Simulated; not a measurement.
# Sr2H2I2, r2SCAN: a self-consistent calculation at fixed positions

Program: an electronic-structure code (development build), plane waves with its own PAW datasets. The cell is strained, with displaced atoms. It was generated, and needn't be a real material.

## Input

Lengths are in Å, energies in eV and positions fractional. Keys for the starting density, mixing and convergence are left out.

```yaml
crystal:
  lattice:
    - [4.412505, 0.003883, -0.00656]
    - [0.003883, 4.42167, 0.016091]
    - [-0.012681, 0.031108, 8.559561]
  atoms:
    - { symbol: Sr, position: [0.997331, 0.493104, 0.199494] }
    - { symbol: Sr, position: [0.506312, 0.000753, 0.801952] }
    - { symbol: H, position: [0.996172, 0.003567, 0.999117] }
    - { symbol: H, position: [0.491441, 0.505584, 0.001785] }
    - { symbol: I, position: [0.001239, 0.511259, 0.696242] }
    - { symbol: I, position: [0.499052, 0.997986, 0.297456] }
kpoints:
  mp_grid: { grid: [4, 4, 2], shift: [0.0, 0.0, 0.0] }
magnetization:
  spin_polarized: false
scf:
  occupations: { method: fermi_dirac }
  lower_state_search: "off"
hamiltonian:
  pseudopotentials: { kind: paw }
  xc: r2scan
basis:
  ecutwfc: 500
```

## Result

- Free energy: -22205.3034 eV per cell, -3700.8839 eV per atom (its zero depends on the PAW datasets)
- Energy extrapolated to zero smearing: -22205.3034 eV per cell
- Valence electrons: 56
- k-points at the start of the run: 20
- Spin: not polarised

Electrons near each atom are the smooth valence density's integral over a sphere (radii in Å: Sr 1.40, H 0.66, I 1.40). The spheres may overlap, only waves up to 11 Å⁻¹ are summed, and the values aren't ionic charges.

| Atom | Electrons |
|---|---|
| Sr 1 | 7.96 |
| Sr 2 | 7.96 |
| H 3 | 0.61 |
| H 4 | 0.61 |
| I 5 | 15.20 |
| I 6 | 15.20 |

Long-wave Fourier components of the smooth valence density, as its integral over the cell times exp(-iG·r), in electrons:

| h k l | d, Å | Re | Im |
|---|---|---|---|
| 0 0 1 | 8.559 | -2.20 | -0.23 |
| 0 1 0 | 4.422 | 0.04 | 0.80 |
| 1 0 0 | 4.412 | 0.01 | 0.16 |
| 0 0 2 | 4.280 | -28.9 | -0.73 |
| 0 1 1 | 3.940 | -0.40 | -12.5 |
| 1 0 -1 | 3.927 | -0.40 | -12.0 |
| 1 0 1 | 3.917 | -0.62 | 12.3 |
| 0 1 -1 | 3.917 | 1.40 | 11.7 |
| 1 1 0 | 3.126 | -28.9 | 0.57 |
| 1 -1 0 | 3.120 | -28.8 | -0.18 |
| 0 1 2 | 3.086 | -0.18 | 17.6 |
| 1 0 -2 | 3.077 | 0.52 | 17.9 |
| 1 0 2 | 3.067 | 0.35 | -18.1 |
| 0 1 -2 | 3.064 | -0.74 | -18.5 |

This state isn't known to be the ground state.
